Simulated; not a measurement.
# H2Rb2Cl6, PBE: a self-consistent calculation at fixed positions

Program: an electronic-structure code (development build), plane waves with its own PAW datasets. The cell is a known structure type with other elements put in, then strained and with its atoms displaced. It was generated, and needn't be a real material.

## Input

Lengths are in Å, energies in eV and positions fractional. Keys for the starting density, mixing and convergence are left out.

```yaml
crystal:
  lattice:
    - [7.026071, 0.034997, 0.027681]
    - [-3.482728, 5.914965, -0.064917]
    - [0.023466, -0.049998, 5.918816]
  atoms:
    - { symbol: H, position: [0.987537, 0.950286, 0.942905] }
    - { symbol: H, position: [0.020978, 0.989724, 0.508454] }
    - { symbol: Rb, position: [0.352094, 0.737323, 0.798667] }
    - { symbol: Rb, position: [0.687265, 0.326221, 0.266398] }
    - { symbol: Cl, position: [0.228324, 0.356198, 0.206602] }
    - { symbol: Cl, position: [0.78703, 0.17873, 0.780504] }
    - { symbol: Cl, position: [0.685158, 0.846016, 0.270383] }
    - { symbol: Cl, position: [0.834517, 0.683496, 0.740541] }
    - { symbol: Cl, position: [0.121399, 0.869891, 0.25688] }
    - { symbol: Cl, position: [0.319549, 0.12148, 0.7511] }
kpoints:
  mp_grid: { grid: [3, 3, 3], shift: [0.0, 0.0, 0.5] }
magnetization:
  spin_polarized: false
scf:
  occupations: { method: fermi_dirac }
  lower_state_search: "off"
hamiltonian:
  pseudopotentials: { kind: paw }
  xc: pbe
basis:
  ecutwfc: 420
```

## Result

- Free energy: -13046.9985 eV per cell, -1304.6998 eV per atom (its zero depends on the PAW datasets)
- Energy extrapolated to zero smearing: -13046.8081 eV per cell
- Valence electrons: 62
- k-points at the start of the run: 14
- Spin: not polarised

Electrons near each atom are the smooth valence density's integral over a sphere (radii in Å: H 0.66, Rb 1.40, Cl 1.28). The spheres may overlap, only waves up to 11 Å⁻¹ are summed, and the values aren't ionic charges.

| Atom | Electrons |
|---|---|
| H 1 | 0.35 |
| H 2 | 0.35 |
| Rb 3 | 7.49 |
| Rb 4 | 7.45 |
| Cl 5 | 6.02 |
| Cl 6 | 6.07 |
| Cl 7 | 6.04 |
| Cl 8 | 6.05 |
| Cl 9 | 6.05 |
| Cl 10 | 6.09 |

Long-wave Fourier components of the smooth valence density, as its integral over the cell times exp(-iG·r), in electrons:

| h k l | d, Å | Re | Im |
|---|---|---|---|
| 1 0 0 | 6.072 | -0.87 | 1.84 |
| 1 -1 0 | 6.018 | -0.39 | -4.32 |
| 0 1 0 | 5.932 | 5.86 | 1.50 |
| 0 0 1 | 5.918 | 2.77 | 0.23 |
| 1 -1 1 | 4.253 | -0.99 | -2.40 |
| 1 0 -1 | 4.242 | -2.20 | -1.36 |
| 1 0 1 | 4.234 | 1.14 | -4.49 |
| 0 1 -1 | 4.226 | 2.80 | -3.46 |
| 1 -1 -1 | 4.187 | -1.56 | 8.44 |
| 0 1 1 | 4.154 | -4.25 | 2.52 |
| 2 -1 0 | 3.513 | 3.44 | -7.41 |
| 1 1 0 | 3.461 | 2.48 | 0.20 |
| 1 -2 0 | 3.431 | 1.95 | -4.88 |
| 2 0 0 | 3.036 | -16.2 | 1.36 |

This state isn't known to be the ground state.
